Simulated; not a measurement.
# ScAu, PBE0: a self-consistent calculation at fixed positions

Program: an electronic-structure code (development build), plane waves with its own PAW datasets. The cell matches entry 1510291 of the Crystallography Open Database, at 0.985 times its volume per atom.

## Input

Lengths are in Å, energies in eV and positions fractional. Keys for the starting density, mixing and convergence are left out.

```yaml
crystal:
  lattice:
    - [3.353322, 0.0, 0.0]
    - [0.0, 3.353322, 0.0]
    - [0.0, 0.0, 3.353322]
  atoms:
    - { symbol: Sc, position: [0.5, 0.5, 0.5] }
    - { symbol: Au, position: [0.0, 0.0, 0.0] }
kpoints:
  mp_grid: { grid: [3, 3, 3], shift: [0, 0, 0] }
magnetization:
  spin_polarized: false
scf:
  occupations: { method: fermi_dirac, width: 0.0135 }
hamiltonian:
  pseudopotentials: { kind: paw }
  xc: pbe0
basis:
  ecutwfc: 420
```

## Result

The hybrid ran on the mesh above. Its free energy and density were then corrected to a 5×5×5 mesh, by adding the change that a PBE run showed between the two meshes.

- Free energy: -15286.8661 eV per cell, -7643.4331 eV per atom (its zero depends on the PAW datasets)
- Valence electrons: 30
- k-points at the start of the run: 4
- Spin: not polarised

Electrons near each atom are the smooth valence density's integral over a sphere (radii in Å: Sc 1.40, Au 1.40). The spheres may overlap, only waves up to 11 Å⁻¹ are summed, and the values aren't ionic charges.

| Atom | Electrons |
|---|---|
| Sc 1 | 9.49 |
| Au 2 | 18.00 |

Long-wave Fourier components of the smooth valence density, as its integral over the cell times exp(-iG·r), in electrons:

| h k l | d, Å | Re | Im |
|---|---|---|---|
| 0 0 1 | 3.353 | 6.03 | 0.00 |
| 0 1 0 | 3.353 | 6.03 | 0.00 |
| 1 0 0 | 3.353 | 6.03 | 0.00 |
| 0 1 1 | 2.371 | 14.0 | 0.00 |
| 0 1 -1 | 2.371 | 14.0 | 0.00 |
| 1 0 1 | 2.371 | 14.0 | 0.00 |
| 1 0 -1 | 2.371 | 14.0 | 0.00 |
| 1 1 0 | 2.371 | 14.0 | 0.00 |
| 1 -1 0 | 2.371 | 14.0 | 0.00 |
| 1 1 1 | 1.936 | 2.65 | 0.00 |
| 1 1 -1 | 1.936 | 2.65 | 0.00 |
| 1 -1 1 | 1.936 | 2.65 | 0.00 |
| 1 -1 -1 | 1.936 | 2.65 | 0.00 |
| 0 0 2 | 1.677 | 7.97 | 0.00 |

A later search on this cell and these settings reached a state 48 meV per atom lower, so the state above isn't the ground state.
